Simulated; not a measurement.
# B3N, r2SCAN: a self-consistent calculation at fixed positions

Program: an electronic-structure code (development build), plane waves with its own PAW datasets. The cell is a crystal's, with a point defect. It was generated, and needn't be a real material.

## Input

Lengths are in Å, energies in eV and positions fractional. Keys for the starting density, mixing and convergence are left out.

```yaml
crystal:
  lattice:
    - [3.384372, -0.070086, -0.076639]
    - [-0.070086, 3.670288, -0.022583]
    - [-0.076639, -0.022583, 3.439643]
  atoms:
    - { symbol: B, position: [0.019572, 0.477112, 0.447489] }
    - { symbol: B, position: [0.48006, 0.968549, 0.457922] }
    - { symbol: B, position: [0.502775, 0.411294, 0.051267] }
    - { symbol: "N", position: [0.5146, 0.516395, 0.49927] }
kpoints:
  mp_grid: { grid: [5, 5, 5], shift: [0.5, 0.5, 0.5] }
magnetization:
  spin_polarized: false
scf:
  occupations: { method: methfessel_paxton, width: 0.0418 }
  lower_state_search: "off"
hamiltonian:
  pseudopotentials: { kind: paw }
  xc: r2scan
basis:
  ecutwfc: 500
```

## Result

- Free energy: -844.6109 eV per cell, -211.1527 eV per atom (its zero depends on the PAW datasets)
- Energy extrapolated to zero smearing: -844.6108 eV per cell
- Valence electrons: 14
- k-points at the start of the run: 63
- Spin: not polarised

Electrons near each atom are the smooth valence density's integral over a sphere (radii in Å: B 1.15, N 1.02). The spheres may overlap, only waves up to 11 Å⁻¹ are summed, and the values aren't ionic charges.

| Atom | Electrons |
|---|---|
| B 1 | 2.68 |
| B 2 | 2.48 |
| B 3 | 2.74 |
| N 4 | 5.17 |

Long-wave Fourier components of the smooth valence density, as its integral over the cell times exp(-iG·r), in electrons:

| h k l | d, Å | Re | Im |
|---|---|---|---|
| 0 1 0 | 3.668 | -5.00 | -0.46 |
| 0 0 1 | 3.437 | -4.89 | -1.46 |
| 1 0 0 | 3.380 | -4.92 | -0.02 |
| 1 -1 0 | 2.537 | 1.89 | -0.19 |
| 0 1 -1 | 2.526 | 2.34 | -1.13 |
| 0 1 1 | 2.490 | 1.93 | -0.52 |
| 1 0 -1 | 2.466 | 2.03 | -0.23 |
| 1 1 0 | 2.437 | 1.84 | -0.42 |
| 1 0 1 | 2.357 | 1.93 | 0.14 |
| 1 -1 -1 | 2.065 | -1.02 | -0.65 |
| 1 1 -1 | 2.029 | -1.13 | 0.64 |
| 1 -1 1 | 2.018 | -1.17 | -0.22 |
| 1 1 1 | 1.950 | -1.05 | 0.88 |
| 0 2 0 | 1.834 | 2.39 | -0.02 |

This state isn't known to be the ground state.
